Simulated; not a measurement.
# B2Sn5Rh6, revPBE: a self-consistent calculation at fixed positions

Program: an electronic-structure code (development build), plane waves with its own PAW datasets. The cell is strained, with displaced atoms. It was generated, and needn't be a real material.

## Input

Lengths are in Å, energies in eV and positions fractional. Keys for the starting density, mixing and convergence are left out.

```yaml
crystal:
  lattice:
    - [3.32653, 5.66414, -0.168624]
    - [-3.175159, 5.576745, -0.058357]
    - [-0.093851, -0.111539, 5.482235]
  atoms:
    - { symbol: B, position: [0.999635, 0.00424, 0.486766] }
    - { symbol: Sn, position: [0.007047, 0.587758, 0.994373] }
    - { symbol: Sn, position: [0.598002, 0.397491, 0.985844] }
    - { symbol: Sn, position: [0.395794, 0.998232, 0.005051] }
    - { symbol: B, position: [0.007483, 0.985425, 0.001373] }
    - { symbol: Sn, position: [0.331402, 0.329914, 0.498671] }
    - { symbol: Sn, position: [0.673791, 0.659609, 0.509816] }
    - { symbol: Rh, position: [0.260606, 0.749382, 0.260151] }
    - { symbol: Rh, position: [0.741819, 0.998202, 0.747428] }
    - { symbol: Rh, position: [0.00981, 0.24649, 0.244661] }
    - { symbol: Rh, position: [0.270577, 0.736771, 0.746761] }
    - { symbol: Rh, position: [0.75937, 8.1e-05, 0.245248] }
    - { symbol: Rh, position: [0.002582, 0.255491, 0.75035] }
kpoints:
  mp_grid: { grid: [3, 3, 4], shift: [0.0, 0.0, 0.5] }
magnetization:
  spin_polarized: false
scf:
  occupations: { method: fermi_dirac }
  lower_state_search: "off"
hamiltonian:
  pseudopotentials: { kind: paw }
  xc: revpbe
basis:
  ecutwfc: 420
```

## Result

- Free energy: -68918.4933 eV per cell, -5301.4226 eV per atom (its zero depends on the PAW datasets)
- Energy extrapolated to zero smearing: -68918.4171 eV per cell
- Valence electrons: 178
- k-points at the start of the run: 18
- Spin: not polarised

Electrons near each atom are the smooth valence density's integral over a sphere (radii in Å: B 1.15, Sn 1.40, Rh 1.40). The spheres may overlap, only waves up to 11 Å⁻¹ are summed, and the values aren't ionic charges.

| Atom | Electrons |
|---|---|
| B 1 | 3.24 |
| Sn 2 | 12.54 |
| Sn 3 | 12.55 |
| Sn 4 | 12.55 |
| B 5 | 3.31 |
| Sn 6 | 12.29 |
| Sn 7 | 12.30 |
| Rh 8 | 16.72 |
| Rh 9 | 16.64 |
| Rh 10 | 16.77 |
| Rh 11 | 16.69 |
| Rh 12 | 16.73 |
| Rh 13 | 16.73 |

Long-wave Fourier components of the smooth valence density, as its integral over the cell times exp(-iG·r), in electrons:

| h k l | d, Å | Re | Im |
|---|---|---|---|
| 1 0 0 | 5.688 | 13.3 | -1.85 |
| 1 1 0 | 5.615 | 13.7 | -2.12 |
| 0 1 0 | 5.562 | 13.3 | -0.88 |
| 0 0 1 | 5.477 | 10.9 | 1.52 |
| 1 0 -1 | 4.046 | 6.02 | 3.02 |
| 1 1 -1 | 4.001 | 3.07 | 1.08 |
| 0 1 1 | 3.920 | 3.50 | -5.12 |
| 0 1 -1 | 3.885 | 4.23 | 1.92 |
| 1 0 1 | 3.852 | 2.01 | -2.49 |
| 1 1 1 | 3.845 | 2.94 | -1.50 |
| 2 1 0 | 3.281 | -20.0 | -27.1 |
| 1 -1 0 | 3.249 | -13.2 | 30.1 |
| 1 2 0 | 3.208 | -12.3 | 28.7 |
| 2 1 -1 | 2.881 | -28.7 | 17.8 |

This state isn't known to be the ground state.
